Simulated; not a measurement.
# Sb2W2Ag, a composed functional: a self-consistent calculation at fixed positions

Program: an electronic-structure code (development build), plane waves with its own PAW datasets. The cell is a known structure type with other elements put in, at an estimated volume. It was generated, and needn't be a real material.

## Input

Lengths are in Å, energies in eV and positions fractional. Keys for the starting density, mixing and convergence are left out.

```yaml
crystal:
  lattice:
    - [1.865058, 3.230371, 0.0]
    - [-1.865058, 3.230371, 0.0]
    - [0.0, -2.153581, 8.887973]
  atoms:
    - { symbol: Sb, position: [0.3942, 0.3942, 0.1826] }
    - { symbol: Sb, position: [0.6058, 0.6058, 0.8174] }
    - { symbol: W, position: [0.7854, 0.7854, 0.3562] }
    - { symbol: W, position: [0.2146, 0.2146, 0.6438] }
    - { symbol: Ag, position: [0.0, 0.0, 0.0] }
kpoints:
  mp_grid: { grid: [6, 6, 2], shift: [0.0, 0.0, 0.0] }
magnetization:
  spin_polarized: false
scf:
  occupations: { method: fermi_dirac }
  lower_state_search: "off"
hamiltonian:
  pseudopotentials: { kind: paw }
  xc: { exchange: r2scan, correlation: pbesol }
basis:
  ecutwfc: 500
```

## Result

- Free energy: -41441.3441 eV per cell, -8288.2688 eV per atom (its zero depends on the PAW datasets)
- Energy extrapolated to zero smearing: -41441.2591 eV per cell
- Valence electrons: 77
- k-points at the start of the run: 26
- Spin: not polarised

Electrons near each atom are the smooth valence density's integral over a sphere (radii in Å: Sb 1.40, W 1.40, Ag 1.40). The spheres may overlap, only waves up to 11 Å⁻¹ are summed, and the values aren't ionic charges.

| Atom | Electrons |
|---|---|
| Sb 1 | 13.54 |
| Sb 2 | 13.54 |
| W 3 | 12.15 |
| W 4 | 12.15 |
| Ag 5 | 18.35 |

Long-wave Fourier components of the smooth valence density, as its integral over the cell times exp(-iG·r), in electrons:

| h k l | d, Å | Re | Im |
|---|---|---|---|
| 0 0 1 | 8.888 | 13.5 | 0.00 |
| 0 0 2 | 4.444 | -4.47 | 0.00 |
| 1 1 -1 | 3.207 | 1.89 | 0.00 |
| 0 1 0 | 3.207 | 1.88 | 0.00 |
| 1 0 0 | 3.207 | 1.88 | 0.00 |
| 0 1 -1 | 3.139 | 3.58 | 0.00 |
| 1 1 0 | 3.139 | 3.58 | 0.00 |
| 1 0 -1 | 3.139 | 3.58 | 0.00 |
| 0 0 3 | 2.963 | 8.67 | 0.00 |
| 0 1 1 | 2.907 | 5.87 | 0.00 |
| 1 1 -2 | 2.907 | 5.88 | 0.00 |
| 1 0 1 | 2.907 | 5.87 | 0.00 |
| 0 1 -2 | 2.763 | 39.8 | 0.00 |
| 1 1 1 | 2.763 | 39.8 | 0.00 |

This state isn't known to be the ground state.
